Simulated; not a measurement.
# ScGe2, PBE with spin-orbit coupling: a self-consistent calculation at fixed positions

Program: an electronic-structure code (development build), plane waves with its own PAW datasets. The cell is a known structure type with other elements put in, at an estimated volume. It was generated, and needn't be a real material.

## Input

Lengths are in Å, energies in eV and positions fractional. Keys for the starting density, mixing and convergence are left out.

```yaml
crystal:
  lattice:
    - [3.712934, 0.0, 0.0]
    - [-1.856467, 3.2155, 0.0]
    - [0.0, 0.0, 3.932952]
  atoms:
    - { symbol: Sc, position: [0.0, 0.0, 0.0] }
    - { symbol: Ge, position: [0.3333, 0.6667, 0.5] }
    - { symbol: Ge, position: [0.6666, 0.3333, 0.5] }
kpoints:
  mp_grid: { grid: [6, 6, 5], shift: [0.0, 0.0, 0.0] }
magnetization:
  noncollinear: true
  spin_orbit: true
scf:
  occupations: { method: fermi_dirac, width: 0.0294 }
hamiltonian:
  pseudopotentials: { kind: paw_fr }
  xc: pbe
basis:
  ecutwfc: 420
```

## Result

- Free energy: -10724.7131 eV per cell, -3574.9044 eV per atom (its zero depends on the PAW datasets)
- Energy extrapolated to zero smearing: -10724.7100 eV per cell
- Valence electrons: 39
- k-points at the start of the run: 39
- Spin: spinor wavefunctions, with every site's spin moment under 0.01 μB

Electrons near each atom are the smooth valence density's integral over a sphere (radii in Å: Sc 1.40, Ge 1.40). The spheres may overlap, only waves up to 11 Å⁻¹ are summed, and the values aren't ionic charges.

| Atom | Electrons |
|---|---|
| Sc 1 | 9.60 |
| Ge 2 | 13.97 |
| Ge 3 | 13.97 |

Long-wave Fourier components of the smooth valence density, as its integral over the cell times exp(-iG·r), in electrons:

| h k l | d, Å | Re | Im |
|---|---|---|---|
| 0 0 1 | 3.933 | -14.4 | 0.00 |
| 0 1 0 | 3.216 | -3.37 | 0.00 |
| 1 0 0 | 3.216 | -3.38 | 0.00 |
| 1 -1 0 | 3.216 | -3.38 | 0.00 |
| 0 1 1 | 2.489 | 13.9 | 0.00 |
| 0 1 -1 | 2.489 | 13.9 | 0.00 |
| 1 0 1 | 2.489 | 13.9 | 0.00 |
| 1 0 -1 | 2.489 | 13.9 | 0.00 |
| 1 -1 1 | 2.489 | 13.9 | 0.00 |
| 1 -1 -1 | 2.489 | 13.9 | 0.00 |
| 0 0 2 | 1.966 | 18.3 | 0.00 |
| 1 1 0 | 1.857 | 17.4 | 0.00 |
| 1 -2 0 | 1.857 | 17.4 | 0.00 |
| 2 -1 0 | 1.857 | 17.4 | 0.01 |

This state isn't known to be the ground state.
